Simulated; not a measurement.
# Mg2In, r2SCAN: a self-consistent calculation at fixed positions

Program: an electronic-structure code (development build), plane waves with its own PAW datasets. The cell is a known structure type with other elements put in, then strained and with its atoms displaced. It was generated, and needn't be a real material.

## Input

Lengths are in Å, energies in eV and positions fractional. Keys for the starting density, mixing and convergence are left out.

```yaml
crystal:
  lattice:
    - [-0.003279, 3.384143, 3.380369]
    - [3.384234, -0.003712, 3.380802]
    - [3.377168, 3.37751, 0.003354]
  atoms:
    - { symbol: Mg, position: [0.26396, 0.248246, 0.236937] }
    - { symbol: Mg, position: [0.709866, 0.772521, 0.752451] }
    - { symbol: In, position: [0.024287, 0.997016, 0.991007] }
kpoints:
  mp_grid: { grid: [5, 5, 5], shift: [0.5, 0.5, 0.0] }
magnetization:
  spin_polarized: false
scf:
  occupations: { method: fermi_dirac }
  lower_state_search: "off"
hamiltonian:
  pseudopotentials: { kind: paw }
  xc: r2scan
basis:
  ecutwfc: 500
```

## Result

- Free energy: -9464.7206 eV per cell, -3154.9069 eV per atom (its zero depends on the PAW datasets)
- Energy extrapolated to zero smearing: -9464.6985 eV per cell
- Valence electrons: 33
- k-points at the start of the run: 63
- Spin: not polarised

Electrons near each atom are the smooth valence density's integral over a sphere (radii in Å: Mg 1.40, In 1.40). The spheres may overlap, only waves up to 11 Å⁻¹ are summed, and the values aren't ionic charges.

| Atom | Electrons |
|---|---|
| Mg 1 | 8.86 |
| Mg 2 | 8.87 |
| In 3 | 11.63 |

Long-wave Fourier components of the smooth valence density, as the integral over the cell of the density times exp(-iG·r), in electrons:

| h k l | d, Å | Re | Im |
|---|---|---|---|
| 0 1 0 | 3.909 | 10.5 | 0.10 |
| 1 0 0 | 3.908 | 6.46 | -1.64 |
| 1 1 1 | 3.903 | 9.91 | -0.69 |
| 0 0 1 | 3.898 | 9.98 | 0.55 |
| 1 0 1 | 3.383 | -6.29 | -2.51 |
| 0 1 1 | 3.382 | -6.35 | 1.11 |
| 1 1 0 | 3.379 | -6.44 | -1.38 |
| 1 -1 0 | 2.396 | 18.0 | 0.79 |
| 1 2 1 | 2.392 | 18.6 | -0.54 |
| 2 1 1 | 2.392 | 18.0 | 0.29 |
| 0 1 -1 | 2.389 | 18.6 | -1.47 |
| 1 0 -1 | 2.389 | 18.1 | -0.62 |
| 1 1 2 | 2.388 | 18.6 | 0.94 |
| 0 2 1 | 2.042 | 2.43 | 0.69 |

This state isn't known to be the ground state.
